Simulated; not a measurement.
# Cs4Si2Os4, HSE06: a self-consistent calculation at fixed positions

Program: an electronic-structure code (development build), plane waves with its own PAW datasets. The cell is a known structure type with other elements put in, at an estimated volume. It was generated, and needn't be a real material.

## Input

Lengths are in Å, energies in eV and positions fractional. Keys for the starting density, mixing and convergence are left out.

```yaml
crystal:
  lattice:
    - [0.0, 0.0, 6.187019]
    - [6.950759, -3.648125, 3.09351]
    - [6.950759, 3.648125, -3.09351]
  atoms:
    - { symbol: Cs, position: [0.3356, 0.0173, 0.6885] }
    - { symbol: Cs, position: [0.6644, 0.9827, 0.3115] }
    - { symbol: Cs, position: [0.1644, 0.6885, 0.0173] }
    - { symbol: Cs, position: [0.8356, 0.3115, 0.9827] }
    - { symbol: Si, position: [0.25, 0.5, 0.5] }
    - { symbol: Si, position: [0.75, 0.5, 0.5] }
    - { symbol: Os, position: [0.3458, 0.7452, 0.4368] }
    - { symbol: Os, position: [0.6542, 0.2548, 0.5632] }
    - { symbol: Os, position: [0.1542, 0.4368, 0.7452] }
    - { symbol: Os, position: [0.8458, 0.5632, 0.2548] }
kpoints:
  mp_grid: { grid: [2, 2, 2], shift: [0, 0, 0] }
magnetization:
  spin_polarized: false
scf:
  occupations: { method: fermi_dirac }
hamiltonian:
  pseudopotentials: { kind: paw }
  xc: hse06
basis:
  ecutwfc: 420
```

## Result

The hybrid ran on the mesh above. Its free energy and density were then corrected to a 4×3×3 mesh, by adding the change that a PBE run showed between the two meshes.

- Free energy: -69504.5148 eV per cell, -6950.4515 eV per atom (its zero depends on the PAW datasets)
- Valence electrons: 108
- k-points at the start of the run: 5
- Spin: not polarised

Electrons near each atom are the smooth valence density's integral over a sphere (radii in Å: Cs 1.40, Si 1.40, Os 1.40). The spheres may overlap, only waves up to 11 Å⁻¹ are summed, and the values aren't ionic charges.

| Atom | Electrons |
|---|---|
| Cs 1 | 6.71 |
| Cs 2 | 6.71 |
| Cs 3 | 6.71 |
| Cs 4 | 6.71 |
| Si 5 | 4.31 |
| Si 6 | 4.31 |
| Os 7 | 14.87 |
| Os 8 | 14.87 |
| Os 9 | 14.87 |
| Os 10 | 14.87 |

Long-wave Fourier components of the smooth valence density, as its integral over the cell times exp(-iG·r), in electrons:

| h k l | d, Å | Re | Im |
|---|---|---|---|
| 0 1 1 | 6.951 | 22.6 | 0.00 |
| 0 0 1 | 6.460 | -24.7 | 0.00 |
| 0 1 0 | 6.460 | -24.7 | 0.00 |
| 0 1 2 | 3.912 | -8.70 | 0.00 |
| 0 2 1 | 3.912 | -8.70 | 0.00 |
| 1 0 -2 | 3.904 | -19.1 | 0.00 |
| 1 1 1 | 3.904 | -19.1 | 0.00 |
| 1 2 0 | 3.904 | 19.1 | 0.00 |
| 1 -1 -1 | 3.904 | 19.1 | 0.00 |
| 0 1 -1 | 3.648 | -19.6 | 0.00 |
| 0 2 2 | 3.475 | -37.1 | 0.00 |
| 0 0 2 | 3.230 | -1.62 | 0.00 |
| 0 2 0 | 3.230 | -1.62 | 0.00 |
| 2 1 -1 | 3.094 | 48.5 | 0.00 |

This state isn't known to be the ground state.
